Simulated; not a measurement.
# P2F4Sn4, PBEsol with spin-orbit coupling: a self-consistent calculation at fixed positions

Program: an electronic-structure code (development build), plane waves with its own PAW datasets. The cell is a known structure type with other elements put in, at an estimated volume. It was generated, and needn't be a real material.

## Input

Lengths are in Å, energies in eV and positions fractional. Keys for the starting density, mixing and convergence are left out.

```yaml
crystal:
  lattice:
    - [4.901581, 4.258301, 0.0]
    - [4.901581, -4.258301, 0.0]
    - [0.735437, 0.0, -5.300045]
  atoms:
    - { symbol: P, position: [0.392, 0.392, 0.697] }
    - { symbol: P, position: [0.608, 0.608, 0.303] }
    - { symbol: F, position: [0.854, 0.496, 0.801] }
    - { symbol: F, position: [0.504, 0.146, 0.199] }
    - { symbol: F, position: [0.146, 0.504, 0.199] }
    - { symbol: F, position: [0.496, 0.854, 0.801] }
    - { symbol: Sn, position: [0.2964, 0.7036, 0.5] }
    - { symbol: Sn, position: [0.7036, 0.2964, 0.5] }
    - { symbol: Sn, position: [0.2167, 0.2167, 0.9857] }
    - { symbol: Sn, position: [0.7833, 0.7833, 0.0143] }
kpoints:
  mp_grid: { grid: [3, 3, 4], shift: [0.0, 0.0, 0.5] }
magnetization:
  noncollinear: true
  spin_orbit: true
scf:
  occupations: { method: fermi_dirac, width: 0.1164 }
hamiltonian:
  pseudopotentials: { kind: paw_fr }
  xc: pbesol
basis:
  ecutwfc: 420
```

## Result

- Free energy: -28483.1361 eV per cell, -2848.3136 eV per atom (its zero depends on the PAW datasets)
- Energy extrapolated to zero smearing: -28483.0246 eV per cell
- Valence electrons: 94
- k-points at the start of the run: 12
- Spin: spinor wavefunctions, with every site's spin moment under 0.01 μB

Electrons near each atom are the smooth valence density's integral over a sphere (radii in Å: P 1.39, F 0.96, Sn 1.40). The spheres may overlap, only waves up to 11 Å⁻¹ are summed, and the values aren't ionic charges.

| Atom | Electrons |
|---|---|
| P 1 | 5.30 |
| P 2 | 5.30 |
| F 3 | 6.63 |
| F 4 | 6.63 |
| F 5 | 6.63 |
| F 6 | 6.63 |
| Sn 7 | 12.48 |
| Sn 8 | 12.48 |
| Sn 9 | 12.30 |
| Sn 10 | 12.30 |

Long-wave Fourier components of the smooth valence density, as its integral over the cell times exp(-iG·r), in electrons:

| h k l | d, Å | Re | Im |
|---|---|---|---|
| 0 1 0 | 6.403 | -13.4 | 0.00 |
| 1 0 0 | 6.403 | -13.4 | 0.00 |
| 0 0 1 | 5.300 | 5.68 | 0.00 |
| 1 1 0 | 4.855 | -11.6 | 0.00 |
| 0 1 1 | 4.278 | 6.48 | 0.00 |
| 1 0 1 | 4.278 | 6.48 | 0.00 |
| 1 -1 0 | 4.258 | -6.04 | 0.00 |
| 0 1 -1 | 3.912 | 13.5 | 0.00 |
| 1 0 -1 | 3.912 | 13.5 | 0.00 |
| 1 1 1 | 3.854 | -27.4 | 0.00 |
| 1 1 -1 | 3.358 | -52.2 | 0.00 |
| 1 -1 1 | 3.320 | 26.1 | 0.00 |
| 1 -1 -1 | 3.320 | 26.1 | 0.00 |
| 0 2 0 | 3.201 | -20.4 | 0.00 |

This state isn't known to be the ground state.
